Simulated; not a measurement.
# HCl, PBE: a self-consistent calculation at fixed positions

Program: an electronic-structure code (development build), plane waves with its own PAW datasets. The cell is a known structure type with other elements put in, at an estimated volume. It was generated, and needn't be a real material.

## Input

Lengths are in Å, energies in eV and positions fractional. Keys for the starting density, mixing and convergence are left out.

```yaml
crystal:
  lattice:
    - [0.0, 2.773904, 2.773904]
    - [2.773904, 0.0, 2.773904]
    - [2.773904, 2.773904, 0.0]
  atoms:
    - { symbol: H, position: [0.0, 0.0, 0.0] }
    - { symbol: Cl, position: [0.5, 0.5, 0.5] }
kpoints:
  mp_grid: { grid: [6, 6, 6], shift: [0.0, 0.0, 0.0] }
magnetization:
  spin_polarized: false
scf:
  occupations: { method: gaussian, width: 0.0191 }
  lower_state_search: "off"
hamiltonian:
  pseudopotentials: { kind: paw }
  xc: pbe
basis:
  ecutwfc: 420
```

## Result

- Free energy: -1092.9332 eV per cell, -546.4666 eV per atom (its zero depends on the PAW datasets)
- Energy extrapolated to zero smearing: -1092.9330 eV per cell
- Valence electrons: 8
- k-points at the start of the run: 16
- Spin: not polarised

Electrons near each atom are the smooth valence density's integral over a sphere (radii in Å: H 0.66, Cl 1.28). The spheres may overlap, only waves up to 11 Å⁻¹ are summed, and the values aren't ionic charges.

| Atom | Electrons |
|---|---|
| H 1 | 0.30 |
| Cl 2 | 5.92 |

Long-wave Fourier components of the smooth valence density, as its integral over the cell times exp(-iG·r), in electrons:

| h k l | d, Å | Re | Im |
|---|---|---|---|
| 0 1 0 | 3.203 | -3.30 | 0.00 |
| 1 0 0 | 3.203 | -3.30 | 0.00 |
| 0 0 1 | 3.203 | -3.30 | 0.00 |
| 1 1 1 | 3.203 | -3.30 | 0.00 |
| 0 1 1 | 2.774 | 3.39 | 0.00 |
| 1 0 1 | 2.774 | 3.39 | 0.00 |
| 1 1 0 | 2.774 | 3.39 | 0.00 |
| 0 1 -1 | 1.961 | 1.47 | 0.00 |
| 1 0 -1 | 1.961 | 1.47 | 0.00 |
| 1 1 2 | 1.961 | 1.47 | 0.00 |
| 1 2 1 | 1.961 | 1.47 | 0.00 |
| 1 -1 0 | 1.961 | 1.47 | 0.00 |
| 2 1 1 | 1.961 | 1.47 | 0.00 |
| 0 1 2 | 1.673 | -0.46 | 0.00 |

This state isn't known to be the ground state.
